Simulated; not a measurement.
# GeH4, a composed functional: a self-consistent calculation at fixed positions

Program: an electronic-structure code (development build), plane waves with its own PAW datasets. The system is an isolated atom, molecule or cluster in a periodic box.

## Input

Lengths are in Å, energies in eV and positions fractional. Keys for the starting density, mixing and convergence are left out.

```yaml
crystal:
  lattice:
    - [13.783588, 0.0, 0.0]
    - [0.0, 14.050298, 0.0]
    - [0.0, 0.0, 14.144955]
  atoms:
    - { symbol: Ge, position: [0.492366483, 0.48503341, 0.498356555] }
    - { symbol: H, position: [0.574866518, 0.417063384, 0.516178999] }
    - { symbol: H, position: [0.530594026, 0.582936616, 0.479816755] }
    - { symbol: H, position: [0.425133482, 0.487215295, 0.585727569] }
    - { symbol: H, position: [0.43311007, 0.4510398, 0.414272431] }
kpoints:
  mp_grid: { grid: [1, 1, 1], shift: [0.0, 0.0, 0.0] }
magnetization:
  spin_polarized: false
scf:
  occupations: { method: fixed }
  lower_state_search: "off"
hamiltonian:
  pseudopotentials: { kind: paw }
  xc: { exchange: { pbe: 0.77, b88: 0.23 }, correlation: lyp }
basis:
  ecutwfc: 420
```

## Result

- Free energy: -4360.3181 eV per cell, -872.0636 eV per atom (its zero depends on the PAW datasets)
- Valence electrons: 18
- k-points at the start of the run: 1
- Spin: not polarised

Electrons near each atom are the smooth valence density's integral over a sphere (radii in Å: Ge 1.40, H 0.66). The spheres may overlap, only waves up to 11 Å⁻¹ are summed, and the values aren't ionic charges.

| Atom | Electrons |
|---|---|
| Ge 1 | 13.62 |
| H 2 | 0.71 |
| H 3 | 0.71 |
| H 4 | 0.69 |
| H 5 | 0.70 |

Long-wave Fourier components of the smooth valence density, as its integral over the cell times exp(-iG·r), in electrons:

| h k l | d, Å | Re | Im |
|---|---|---|---|
| 0 0 1 | 14.145 | -17.3 | -0.16 |
| 0 1 0 | 14.050 | -17.2 | -1.67 |
| 1 0 0 | 13.784 | -17.3 | -0.88 |
| 0 1 1 | 9.968 | 16.6 | 1.71 |
| 0 1 -1 | 9.968 | 16.6 | 1.45 |
| 1 0 1 | 9.872 | 16.6 | 0.92 |
| 1 0 -1 | 9.872 | 16.7 | 0.56 |
| 1 1 0 | 9.839 | 16.5 | 2.47 |
| 1 -1 0 | 9.839 | 16.7 | -0.62 |
| 1 1 1 | 8.077 | -15.9 | -2.33 |
| 1 1 -1 | 8.077 | -15.9 | -2.19 |
| 1 -1 1 | 8.077 | -16.1 | 0.45 |
| 1 -1 -1 | 8.077 | -16.0 | 0.91 |
| 0 0 2 | 7.072 | 15.5 | 0.31 |

This state isn't known to be the ground state.
